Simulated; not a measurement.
# Si2UOs2, PBE +U: a self-consistent calculation at fixed positions

Program: an electronic-structure code (development build), plane waves with its own PAW datasets. The cell matches entry 1537976 of the Crystallography Open Database, at 1.040 times its volume per atom.

## Input

Lengths are in Å, energies in eV and positions fractional. Keys for the starting density, mixing and convergence are left out.

```yaml
crystal:
  lattice:
    - [-2.08812883, 2.08812883, 4.88841223]
    - [2.08812883, -2.08812883, 4.88841223]
    - [2.08812883, 2.08812883, -4.88841223]
  atoms:
    - { symbol: Si, position: [0.375, 0.375, 0.0], spin: 0.0 }
    - { symbol: Si, position: [0.625, 0.625, 0.0], spin: 0.0 }
    - { symbol: U, position: [0.0, 0.0, 0.0], spin: 2.0 }
    - { symbol: Os, position: [0.75, 0.25, 0.5], spin: 2.0 }
    - { symbol: Os, position: [0.25, 0.75, 0.5], spin: 2.0 }
kpoints:
  mp_grid: { grid: [5, 5, 6], shift: [0.0, 0.0, 0.5] }
magnetization:
  spin_polarized: true
scf:
  occupations: { method: fermi_dirac }
hamiltonian:
  pseudopotentials: { kind: paw }
  xc: pbe
  hubbard:
    projectors: all-electron-ortho-atomic
    sites: [{ species: U, l: f, u_eff: 4.53 }]
basis:
  ecutwfc: 420
```

## Result

- Free energy: -38132.0643 eV per cell, -7626.4129 eV per atom (its zero depends on the PAW datasets)
- Energy extrapolated to zero smearing: -38132.0205 eV per cell
- Valence electrons: 54
- k-points at the start of the run: 45
- Spin: collinear
- Total spin moment of the cell: about 2.6 μB

Electrons near each atom are the smooth valence density's integral over a sphere (radii in Å: Si 1.40, U 1.40, Os 1.40). The spheres may overlap, only waves up to 11 Å⁻¹ are summed, and the values aren't ionic charges. The spin moments are the program's own, from other spheres that don't overlap.

| Atom | Electrons | Spin moment, μB |
|---|---|---|
| Si 1 | 4.08 | -0.01 |
| Si 2 | 4.08 | -0.01 |
| U 3 | 10.90 | 2.58 |
| Os 4 | 15.11 | -0.09 |
| Os 5 | 15.11 | -0.09 |

Eigenvalues of the Hubbard occupation matrices (spin up; spin down):

- U 3 5f: 0.02 0.02 0.02 0.02 0.84 0.93 0.93; 0.01 0.01 0.01 0.02 0.02 0.02 0.02

Long-wave Fourier components of the smooth valence density, as the integral over the cell of the density times exp(-iG·r), in electrons:

| h k l | d, Å | Re | Im |
|---|---|---|---|
| 1 1 -1 | 4.888 | -16.1 | 0.00 |
| 0 1 0 | 3.841 | 5.08 | 0.00 |
| 0 1 -1 | 3.841 | 5.08 | 0.00 |
| 1 0 0 | 3.841 | 5.08 | 0.00 |
| 1 0 -1 | 3.841 | 5.08 | 0.00 |
| 0 0 1 | 2.953 | -10.5 | 0.00 |
| 1 -1 0 | 2.953 | -10.5 | 0.00 |
| 1 2 -1 | 2.569 | 5.06 | 0.00 |
| 1 2 -2 | 2.569 | 5.06 | 0.00 |
| 2 1 -1 | 2.569 | 5.06 | 0.00 |
| 2 1 -2 | 2.569 | 5.06 | 0.00 |
| 0 2 -1 | 2.528 | 18.8 | 0.00 |
| 1 1 0 | 2.528 | 18.8 | 0.00 |
| 1 1 -2 | 2.528 | 18.8 | 0.00 |

This state isn't known to be the ground state. An open f shell has many self-consistent states, and a run often ends in a higher one.
